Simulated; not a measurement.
# WSr2O6Co, r2SCAN0: a self-consistent calculation at fixed positions

Program: an electronic-structure code (development build), plane waves with its own PAW datasets. The cell is strained, with displaced atoms. It was generated, and needn't be a real material.

## Input

Lengths are in Å, energies in eV and positions fractional. Keys for the starting density, mixing and convergence are left out.

```yaml
crystal:
  lattice:
    - [0.025852, 3.938214, 3.964836]
    - [3.964081, 0.010923, 3.979766]
    - [3.985818, 3.974881, -0.010815]
  atoms:
    - { symbol: W, position: [0.02679, 0.973886, 0.011568] }
    - { symbol: Sr, position: [0.232735, 0.249627, 0.27966] }
    - { symbol: Sr, position: [0.770802, 0.782658, 0.67203] }
    - { symbol: O, position: [0.746369, 0.325818, 0.187488] }
    - { symbol: O, position: [0.297409, 0.785453, 0.197355] }
    - { symbol: O, position: [0.249172, 0.714651, 0.755513] }
    - { symbol: O, position: [0.68104, 0.280194, 0.759237] }
    - { symbol: O, position: [0.213239, 0.277298, 0.788915] }
    - { symbol: O, position: [0.682987, 0.792992, 0.325615] }
    - { symbol: Co, position: [0.519134, 0.485424, 0.541586] }
kpoints:
  mp_grid: { grid: [2, 2, 2], shift: [0, 0, 0] }
magnetization:
  spin_polarized: false
scf:
  occupations: { method: fermi_dirac }
hamiltonian:
  pseudopotentials: { kind: paw }
  xc: r2scan0
basis:
  ecutwfc: 500
```

## Result

The hybrid ran on the mesh above. Its free energy and density were then corrected to a 4×4×4 mesh, by adding the change that an r2SCAN run showed between the two meshes.

- Free energy: -26043.5968 eV per cell, -2604.3597 eV per atom (its zero depends on the PAW datasets)
- Valence electrons: 87
- k-points at the start of the run: 8
- Spin: not polarised

Electrons near each atom are the smooth valence density's integral over a sphere (radii in Å: W 1.40, Sr 1.40, O 0.95, Co 1.39). The spheres may overlap, only waves up to 11 Å⁻¹ are summed, and the values aren't ionic charges.

| Atom | Electrons |
|---|---|
| W 1 | 12.70 |
| Sr 2 | 8.02 |
| Sr 3 | 8.15 |
| O 4 | 5.67 |
| O 5 | 5.77 |
| O 6 | 5.79 |
| O 7 | 6.02 |
| O 8 | 5.74 |
| O 9 | 5.78 |
| Co 10 | 18.63 |

Long-wave Fourier components of the smooth valence density, as the integral over the cell of the density times exp(-iG·r), in electrons:

| h k l | d, Å | Re | Im |
|---|---|---|---|
| 0 0 1 | 4.603 | -5.29 | 3.51 |
| 1 1 1 | 4.587 | -5.00 | 3.09 |
| 0 1 0 | 4.570 | -6.18 | 0.36 |
| 1 0 0 | 4.547 | -7.87 | -0.37 |
| 1 1 0 | 3.978 | 20.1 | -2.64 |
| 0 1 1 | 3.962 | 19.2 | -9.03 |
| 1 0 1 | 3.951 | 20.3 | -9.52 |
| 1 1 2 | 2.814 | 14.1 | -14.1 |
| 0 1 -1 | 2.812 | 15.4 | 3.23 |
| 1 2 1 | 2.808 | 19.8 | 0.35 |
| 1 0 -1 | 2.805 | 18.2 | -4.72 |
| 2 1 1 | 2.794 | 18.4 | -6.72 |
| 1 -1 0 | 2.781 | 17.7 | -2.92 |
| 1 1 -1 | 2.402 | 6.89 | -4.90 |

This state isn't known to be the ground state. Spin polarisation was switched off, and a magnetic state may lie much lower.
